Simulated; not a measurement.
# LiBO4Ga, LDA: a self-consistent calculation at fixed positions

Program: an electronic-structure code (development build), plane waves with its own PAW datasets. The cell is a known structure type with other elements put in, at an estimated volume. It was generated, and needn't be a real material.

## Input

Lengths are in Å, energies in eV and positions fractional. Keys for the starting density, mixing and convergence are left out.

```yaml
crystal:
  lattice:
    - [0.0, 4.47864, 0.0]
    - [4.47864, 0.0, 0.0]
    - [2.23932, 2.23932, -3.46616]
  atoms:
    - { symbol: Li, position: [0.5, 0.5, 0.0] }
    - { symbol: B, position: [0.75, 0.25, 0.5] }
    - { symbol: O, position: [0.283, 0.3984, 0.743] }
    - { symbol: O, position: [0.6016, 0.026, 0.257] }
    - { symbol: O, position: [0.974, 0.8586, 0.743] }
    - { symbol: O, position: [0.1414, 0.717, 0.257] }
    - { symbol: Ga, position: [0.0, 0.0, 0.0] }
kpoints:
  mp_grid: { grid: [5, 5, 5], shift: [0.0, 0.0, 0.0] }
magnetization:
  spin_polarized: false
scf:
  occupations: { method: gaussian, width: 0.0593 }
  lower_state_search: "off"
hamiltonian:
  pseudopotentials: { kind: paw }
  xc: lda
basis:
  ecutwfc: 420
```

## Result

- Free energy: -6269.7276 eV per cell, -895.6754 eV per atom (its zero depends on the PAW datasets)
- Energy extrapolated to zero smearing: -6269.7236 eV per cell
- Valence electrons: 43
- k-points at the start of the run: 21
- Spin: not polarised

Electrons near each atom are the smooth valence density's integral over a sphere (radii in Å: Li 1.40, B 1.15, O 0.95, Ga 1.40). The spheres may overlap, only waves up to 11 Å⁻¹ are summed, and the values aren't ionic charges.

| Atom | Electrons |
|---|---|
| Li 1 | 3.22 |
| B 2 | 1.91 |
| O 3 | 5.59 |
| O 4 | 5.59 |
| O 5 | 5.59 |
| O 6 | 5.59 |
| Ga 7 | 15.83 |

Long-wave Fourier components of the smooth valence density, as its integral over the cell times exp(-iG·r), in electrons:

| h k l | d, Å | Re | Im |
|---|---|---|---|
| 0 1 0 | 3.762 | 10.9 | 3.50 |
| 0 1 1 | 3.762 | 10.9 | -3.50 |
| 1 0 0 | 3.762 | 10.9 | -3.50 |
| 1 0 1 | 3.762 | 10.9 | 3.50 |
| 0 0 1 | 3.466 | 9.48 | 0.00 |
| 1 1 1 | 3.167 | 8.79 | 0.00 |
| 1 -1 0 | 3.167 | 8.79 | 0.00 |
| 1 1 0 | 2.338 | 10.1 | 11.8 |
| 1 1 2 | 2.338 | 10.1 | -11.8 |
| 1 -1 1 | 2.338 | 10.1 | 11.8 |
| 1 -1 -1 | 2.338 | 10.1 | -11.8 |
| 0 2 1 | 2.239 | 0.54 | 0.00 |
| 2 0 1 | 2.239 | 0.54 | 0.00 |
| 0 1 2 | 2.054 | 3.53 | -3.18 |

This state isn't known to be the ground state.
